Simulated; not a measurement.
# HgC4F6, r2SCAN: a self-consistent calculation at fixed positions

Program: an electronic-structure code (development build), plane waves with its own PAW datasets. The cell is a crystal's, with a point defect. It was generated, and needn't be a real material.

## Input

Lengths are in Å, energies in eV and positions fractional. Keys for the starting density, mixing and convergence are left out.

```yaml
crystal:
  lattice:
    - [4.96443, -0.008813, -0.015035]
    - [-1.704088, 5.550245, 0.00383]
    - [-2.13174, -2.363823, 5.601826]
  atoms:
    - { symbol: Hg, position: [0.00924, 0.00437, 0.002871] }
    - { symbol: C, position: [0.211341, 0.128932, 0.812042] }
    - { symbol: C, position: [0.794544, 0.872262, 0.200521] }
    - { symbol: F, position: [0.391963, 0.009856, 0.737835] }
    - { symbol: F, position: [0.603818, 0.984368, 0.247963] }
    - { symbol: C, position: [0.195138, 0.328286, 0.732248] }
    - { symbol: F, position: [0.807638, 0.67799, 0.262997] }
    - { symbol: F, position: [0.33943, 0.413472, 0.623102] }
    - { symbol: F, position: [0.665013, 0.589748, 0.378932] }
    - { symbol: C, position: [0.029665, 0.459481, 0.78173] }
    - { symbol: F, position: [0.977407, 0.546439, 0.222925] }
kpoints:
  mp_grid: { grid: [4, 4, 3], shift: [0.5, 0.5, 0.5] }
magnetization:
  spin_polarized: false
scf:
  occupations: { method: fermi_dirac }
  lower_state_search: "off"
hamiltonian:
  pseudopotentials: { kind: paw }
  xc: r2scan
basis:
  ecutwfc: 500
```

## Result

- Free energy: -19661.4351 eV per cell, -1787.4032 eV per atom (its zero depends on the PAW datasets)
- Energy extrapolated to zero smearing: -19661.3514 eV per cell
- Valence electrons: 78
- k-points at the start of the run: 24
- Spin: not polarised

Electrons near each atom are the smooth valence density's integral over a sphere (radii in Å: Hg 1.40, C 1.06, F 0.96). The spheres may overlap, only waves up to 11 Å⁻¹ are summed, and the values aren't ionic charges.

| Atom | Electrons |
|---|---|
| Hg 1 | 18.83 |
| C 2 | 4.49 |
| C 3 | 4.94 |
| F 4 | 6.78 |
| F 5 | 6.80 |
| C 6 | 5.66 |
| F 7 | 7.62 |
| F 8 | 6.97 |
| F 9 | 7.00 |
| C 10 | 3.78 |
| F 11 | 6.96 |

Long-wave Fourier components of the smooth valence density, as its integral over the cell times exp(-iG·r), in electrons:

| h k l | d, Å | Re | Im |
|---|---|---|---|
| 0 0 1 | 5.595 | 10.6 | -6.33 |
| 0 1 0 | 5.108 | 9.30 | 3.58 |
| 0 1 -1 | 4.823 | 3.39 | -4.40 |
| 1 0 -1 | 4.468 | -7.15 | 3.62 |
| 1 0 0 | 4.257 | 13.2 | 2.01 |
| 1 -1 0 | 4.254 | 20.0 | -4.03 |
| 1 -1 -1 | 3.593 | 9.56 | -0.84 |
| 1 -1 1 | 3.212 | 3.35 | 0.42 |
| 0 1 1 | 3.202 | 36.4 | 3.29 |
| 1 1 -1 | 3.172 | 9.23 | -6.67 |
| 1 0 -2 | 3.030 | 17.6 | -3.36 |
| 0 1 -2 | 2.994 | 13.4 | -3.60 |
| 1 0 1 | 2.838 | 41.3 | -5.22 |
| 0 0 2 | 2.797 | -14.7 | -1.62 |

This state isn't known to be the ground state.
